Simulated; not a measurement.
# Bi2Te2Cl2, a composed functional: a self-consistent calculation at fixed positions

Program: an electronic-structure code (development build), plane waves with its own PAW datasets. The cell is a known structure type with other elements put in, at an estimated volume. It was generated, and needn't be a real material.

## Input

Lengths are in Å, energies in eV and positions fractional. Keys for the starting density, mixing and convergence are left out.

```yaml
crystal:
  lattice:
    - [4.459206, 0.0, 0.0]
    - [0.0, 4.459206, 0.0]
    - [0.0, 0.0, 7.860849]
  atoms:
    - { symbol: Bi, position: [0.0, 0.5, 0.208] }
    - { symbol: Bi, position: [0.5, 0.0, 0.792] }
    - { symbol: Te, position: [0.0, 0.5, 0.65] }
    - { symbol: Te, position: [0.5, 0.0, 0.35] }
    - { symbol: Cl, position: [0.0, 0.0, 0.0] }
    - { symbol: Cl, position: [0.5, 0.5, 0.0] }
kpoints:
  mp_grid: { grid: [3, 3, 1], shift: [0, 0, 0] }
magnetization:
  spin_polarized: false
scf:
  occupations: { method: fermi_dirac }
hamiltonian:
  pseudopotentials: { kind: paw }
  xc: { exchange: pbesol, correlation: pbesol, exx: { coeff: 0.109 } }
basis:
  ecutwfc: 420
```

## Result

The hybrid ran on the mesh above. Its free energy and density were then corrected to a 4×4×3 mesh, by adding the change that a PBEsol run showed between the two meshes.

- Free energy: -40475.7684 eV per cell, -6745.9614 eV per atom (its zero depends on the PAW datasets)
- Valence electrons: 76
- k-points at the start of the run: 3
- Spin: not polarised

Electrons near each atom are the smooth valence density's integral over a sphere (radii in Å: Bi 1.40, Te 1.40, Cl 1.28). The spheres may overlap, only waves up to 11 Å⁻¹ are summed, and the values aren't ionic charges.

| Atom | Electrons |
|---|---|
| Bi 1 | 12.58 |
| Bi 2 | 12.58 |
| Te 3 | 14.03 |
| Te 4 | 14.03 |
| Cl 5 | 6.30 |
| Cl 6 | 6.30 |

Long-wave Fourier components of the smooth valence density, as the integral over the cell of the density times exp(-iG·r), in electrons:

| h k l | d, Å | Re | Im |
|---|---|---|---|
| 0 0 1 | 7.861 | 2.30 | 0.00 |
| 0 0 2 | 3.930 | -14.9 | 0.00 |
| 0 1 1 | 3.879 | 0.00 | 0.46 |
| 0 1 -1 | 3.879 | 0.00 | -0.46 |
| 1 0 1 | 3.879 | 0.00 | -0.46 |
| 1 0 -1 | 3.879 | 0.00 | 0.46 |
| 1 1 0 | 3.153 | -28.5 | 0.00 |
| 1 -1 0 | 3.153 | -28.5 | 0.00 |
| 0 1 2 | 2.949 | 0.00 | 25.3 |
| 0 1 -2 | 2.949 | 0.00 | -25.3 |
| 1 0 2 | 2.949 | 0.00 | -25.3 |
| 1 0 -2 | 2.949 | 0.00 | 25.3 |
| 1 1 1 | 2.926 | 13.6 | 0.00 |
| 1 1 -1 | 2.926 | 13.6 | 0.00 |

This state isn't known to be the ground state.
